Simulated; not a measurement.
# Te4Zr4, PBE: a self-consistent calculation at fixed positions

Program: an electronic-structure code (development build), plane waves with its own PAW datasets. The cell is strained, with displaced atoms. It was generated, and needn't be a real material.

## Input

Lengths are in Å, energies in eV and positions fractional. Keys for the starting density, mixing and convergence are left out.

```yaml
crystal:
  lattice:
    - [5.959459, 3.338013, 0.202293]
    - [-2.005564, 3.371057, 0.029055]
    - [0.146325, 0.141157, 6.692012]
  atoms:
    - { symbol: Te, position: [0.176531, 0.501273, 0.251622] }
    - { symbol: Te, position: [0.669127, 0.001062, 0.24835] }
    - { symbol: Te, position: [0.332142, 0.997024, 0.742016] }
    - { symbol: Te, position: [0.83916, 0.500094, 0.744279] }
    - { symbol: Zr, position: [0.005544, 0.97618, 0.026311] }
    - { symbol: Zr, position: [0.500736, 0.513301, 0.012693] }
    - { symbol: Zr, position: [0.996016, 0.008926, 0.513876] }
    - { symbol: Zr, position: [0.487293, 0.507139, 0.493033] }
kpoints:
  mp_grid: { grid: [3, 5, 3], shift: [0.5, 0.5, 0.5] }
magnetization:
  spin_polarized: false
scf:
  occupations: { method: fermi_dirac }
  lower_state_search: "off"
hamiltonian:
  pseudopotentials: { kind: paw }
  xc: pbe
basis:
  ecutwfc: 420
```

## Result

- Free energy: -44659.1717 eV per cell, -5582.3965 eV per atom (its zero depends on the PAW datasets)
- Energy extrapolated to zero smearing: -44659.0475 eV per cell
- Valence electrons: 112
- k-points at the start of the run: 23
- Spin: not polarised

Electrons near each atom are the smooth valence density's integral over a sphere (radii in Å: Te 1.40, Zr 1.40). The spheres may overlap, only waves up to 11 Å⁻¹ are summed, and the values aren't ionic charges.

| Atom | Electrons |
|---|---|
| Te 1 | 14.53 |
| Te 2 | 14.49 |
| Te 3 | 14.44 |
| Te 4 | 14.44 |
| Zr 5 | 10.27 |
| Zr 6 | 10.26 |
| Zr 7 | 10.31 |
| Zr 8 | 10.31 |

Long-wave Fourier components of the smooth valence density, as the integral over the cell of the density times exp(-iG·r), in electrons:

| h k l | d, Å | Re | Im |
|---|---|---|---|
| 1 0 0 | 6.819 | -0.02 | -1.51 |
| 0 0 1 | 6.683 | -1.34 | -2.09 |
| 1 0 1 | 4.921 | -0.25 | 2.07 |
| 1 0 -1 | 4.637 | -0.05 | -0.79 |
| 0 1 0 | 3.921 | -0.07 | 1.97 |
| 1 -1 0 | 3.439 | 6.56 | 1.28 |
| 2 0 0 | 3.410 | 5.58 | 2.08 |
| 0 1 1 | 3.405 | 0.05 | 1.98 |
| 1 1 0 | 3.360 | 7.00 | 0.73 |
| 0 1 -1 | 3.358 | -0.11 | 1.31 |
| 0 0 2 | 3.341 | -15.0 | -5.68 |
| 2 0 1 | 3.113 | -32.7 | -2.05 |
| 1 -1 1 | 3.078 | 33.4 | -3.38 |
| 1 0 2 | 3.073 | -0.19 | -2.47 |

This state isn't known to be the ground state.
